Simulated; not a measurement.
# Se4Na4K4, r2SCAN: a self-consistent calculation at fixed positions

Program: an electronic-structure code (development build), plane waves with its own PAW datasets. The cell is strained, with displaced atoms. It was generated, and needn't be a real material.

## Input

Lengths are in Å, energies in eV and positions fractional. Keys for the starting density, mixing and convergence are left out.

```yaml
crystal:
  lattice:
    - [8.027852, -0.008111, 0.001137]
    - [-0.004846, 4.799193, -0.004038]
    - [0.00122, -0.007251, 8.629442]
  atoms:
    - { symbol: Se, position: [0.2179, 0.254707, 0.406952] }
    - { symbol: Se, position: [0.266436, 0.780221, 0.896683] }
    - { symbol: Se, position: [0.729458, 0.282645, 0.116954] }
    - { symbol: Se, position: [0.77278, 0.771669, 0.619673] }
    - { symbol: Na, position: [0.360394, 0.267326, 0.079936] }
    - { symbol: Na, position: [0.120792, 0.737781, 0.553962] }
    - { symbol: Na, position: [0.87445, 0.267528, 0.43317] }
    - { symbol: Na, position: [0.67063, 0.748386, 0.946421] }
    - { symbol: K, position: [0.465549, 0.228641, 0.694662] }
    - { symbol: K, position: [0.029604, 0.76164, 0.207825] }
    - { symbol: K, position: [0.971409, 0.2888, 0.800367] }
    - { symbol: K, position: [0.51462, 0.717346, 0.295645] }
kpoints:
  mp_grid: { grid: [3, 4, 2], shift: [0.5, 0.5, 0.0] }
magnetization:
  spin_polarized: false
scf:
  occupations: { method: fermi_dirac }
  lower_state_search: "off"
hamiltonian:
  pseudopotentials: { kind: paw }
  xc: r2scan
basis:
  ecutwfc: 500
```

## Result

- Free energy: -34052.0542 eV per cell, -2837.6712 eV per atom (its zero depends on the PAW datasets)
- Energy extrapolated to zero smearing: -34052.0542 eV per cell
- Valence electrons: 136
- k-points at the start of the run: 12
- Spin: not polarised

Electrons near each atom are the smooth valence density's integral over a sphere (radii in Å: Se 1.40, Na 1.40, K 1.40). The spheres may overlap, only waves up to 11 Å⁻¹ are summed, and the values aren't ionic charges.

| Atom | Electrons |
|---|---|
| Se 1 | 15.11 |
| Se 2 | 15.03 |
| Se 3 | 15.08 |
| Se 4 | 15.06 |
| Na 5 | 8.26 |
| Na 6 | 8.33 |
| Na 7 | 8.31 |
| Na 8 | 8.30 |
| K 9 | 7.86 |
| K 10 | 7.84 |
| K 11 | 7.84 |
| K 12 | 7.85 |

Long-wave Fourier components of the smooth valence density, as the integral over the cell of the density times exp(-iG·r), in electrons:

| h k l | d, Å | Re | Im |
|---|---|---|---|
| 0 0 1 | 8.629 | -1.09 | -1.13 |
| 1 0 0 | 8.028 | 4.29 | 0.17 |
| 1 0 1 | 5.878 | -17.5 | 3.31 |
| 1 0 -1 | 5.877 | -15.8 | 1.00 |
| 0 1 0 | 4.799 | -2.71 | 0.06 |
| 0 0 2 | 4.315 | 10.5 | -2.32 |
| 0 1 -1 | 4.197 | 19.4 | -2.78 |
| 0 1 1 | 4.191 | -21.0 | 8.01 |
| 1 -1 0 | 4.123 | 0.92 | -4.26 |
| 1 1 0 | 4.116 | -2.43 | -2.26 |
| 2 0 0 | 4.014 | -31.0 | 0.38 |
| 1 0 2 | 3.801 | 33.0 | 0.22 |
| 1 0 -2 | 3.800 | -27.9 | -8.15 |
| 1 -1 1 | 3.722 | -18.0 | -6.44 |

This state isn't known to be the ground state.
